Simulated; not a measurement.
# CdBr, PBE: a self-consistent calculation at fixed positions

Program: an electronic-structure code (development build), plane waves with its own PAW datasets. The cell is a known structure type with other elements put in, then strained and with its atoms displaced. It was generated, and needn't be a real material.

## Input

Lengths are in Å, energies in eV and positions fractional. Keys for the starting density, mixing and convergence are left out.

```yaml
crystal:
  lattice:
    - [0.052177, 3.067465, 3.096911]
    - [2.945877, 0.039121, 3.109967]
    - [2.975389, 3.110033, 0.009609]
  atoms:
    - { symbol: Cd, position: [0.000141, 0.931133, 0.109405] }
    - { symbol: Br, position: [0.427812, 0.516524, 0.498861] }
kpoints:
  mp_grid: { grid: [5, 5, 5], shift: [0.0, 0.5, 0.5] }
magnetization:
  spin_polarized: false
scf:
  occupations: { method: fermi_dirac }
  lower_state_search: "off"
hamiltonian:
  pseudopotentials: { kind: paw }
  xc: pbe
basis:
  ecutwfc: 420
```

## Result

- Free energy: -11037.9634 eV per cell, -5518.9817 eV per atom (its zero depends on the PAW datasets)
- Energy extrapolated to zero smearing: -11037.9467 eV per cell
- Valence electrons: 27
- k-points at the start of the run: 63
- Spin: not polarised

Electrons near each atom are the smooth valence density's integral over a sphere (radii in Å: Cd 1.40, Br 1.40). The spheres may overlap, only waves up to 11 Å⁻¹ are summed, and the values aren't ionic charges.

| Atom | Electrons |
|---|---|
| Cd 1 | 18.66 |
| Br 2 | 6.10 |

Long-wave Fourier components of the smooth valence density, as its integral over the cell times exp(-iG·r), in electrons:

| h k l | d, Å | Re | Im |
|---|---|---|---|
| 1 1 1 | 3.540 | 10.9 | -5.01 |
| 0 0 1 | 3.525 | 7.79 | -9.39 |
| 0 1 0 | 3.478 | 9.77 | 6.52 |
| 1 0 0 | 3.458 | 11.4 | -1.56 |
| 1 1 0 | 3.099 | 15.3 | 6.78 |
| 1 0 1 | 3.068 | 13.2 | -7.29 |
| 0 1 1 | 2.934 | 15.6 | -3.60 |
| 0 1 -1 | 2.182 | 5.61 | 9.10 |
| 2 1 1 | 2.179 | 10.7 | -1.77 |
| 1 1 2 | 2.150 | 6.92 | -7.78 |
| 1 2 1 | 2.138 | 10.9 | 2.03 |
| 1 0 -1 | 2.122 | 8.62 | 6.75 |
| 1 -1 0 | 2.092 | 9.68 | -3.61 |
| 2 2 1 | 1.865 | 8.01 | 1.15 |

This state isn't known to be the ground state.
